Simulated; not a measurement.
# H2BaSb2, HSE06: a self-consistent calculation at fixed positions

Program: an electronic-structure code (development build), plane waves with its own PAW datasets. The cell is a known structure type with other elements put in, at an estimated volume. It was generated, and needn't be a real material.

## Input

Lengths are in Å, energies in eV and positions fractional. Keys for the starting density, mixing and convergence are left out.

```yaml
crystal:
  lattice:
    - [2.456693, 4.255114, 0.0]
    - [-2.456693, 4.255114, 0.0]
    - [0.0, 0.0, 5.315367]
  atoms:
    - { symbol: H, position: [0.3333, 0.3334, 0.1232] }
    - { symbol: H, position: [0.6667, 0.6666, 0.8768] }
    - { symbol: Ba, position: [0.0, 0.0, 0.0] }
    - { symbol: Sb, position: [0.3333, 0.3334, 0.468] }
    - { symbol: Sb, position: [0.6667, 0.6666, 0.532] }
kpoints:
  mp_grid: { grid: [3, 3, 2], shift: [0, 0, 0] }
magnetization:
  spin_polarized: false
scf:
  occupations: { method: methfessel_paxton, width: 0.013 }
hamiltonian:
  pseudopotentials: { kind: paw }
  xc: hse06
basis:
  ecutwfc: 420
```

## Result

The hybrid ran on the mesh above. Its free energy and density were then corrected to a 4×4×4 mesh, by adding the change that a PBE run showed between the two meshes.

- Free energy: -18963.0752 eV per cell, -3792.6150 eV per atom (its zero depends on the PAW datasets)
- Valence electrons: 42
- k-points at the start of the run: 8
- Spin: not polarised

Electrons near each atom are the smooth valence density's integral over a sphere (radii in Å: H 0.66, Ba 1.40, Sb 1.40). The spheres may overlap, only waves up to 11 Å⁻¹ are summed, and the values aren't ionic charges.

| Atom | Electrons |
|---|---|
| H 1 | 0.64 |
| H 2 | 0.64 |
| Ba 3 | 7.34 |
| Sb 4 | 13.21 |
| Sb 5 | 13.21 |

Long-wave Fourier components of the smooth valence density, as its integral over the cell times exp(-iG·r), in electrons:

| h k l | d, Å | Re | Im |
|---|---|---|---|
| 0 0 1 | 5.315 | -16.2 | 0.00 |
| 0 1 0 | 4.255 | -6.57 | 0.00 |
| 1 0 0 | 4.255 | -6.54 | 0.00 |
| 1 1 0 | 4.255 | -6.54 | 0.00 |
| 0 1 1 | 3.322 | 8.78 | 0.00 |
| 0 1 -1 | 3.322 | 17.0 | 0.00 |
| 1 0 1 | 3.322 | 8.73 | 0.00 |
| 1 0 -1 | 3.322 | 16.9 | 0.00 |
| 1 1 1 | 3.322 | 16.9 | 0.00 |
| 1 1 -1 | 3.322 | 8.73 | 0.00 |
| 0 0 2 | 2.658 | 17.5 | 0.00 |
| 1 2 0 | 2.457 | 18.1 | 0.00 |
| 1 -1 0 | 2.457 | 18.1 | 0.00 |
| 2 1 0 | 2.457 | 18.1 | 0.00 |

This state isn't known to be the ground state.
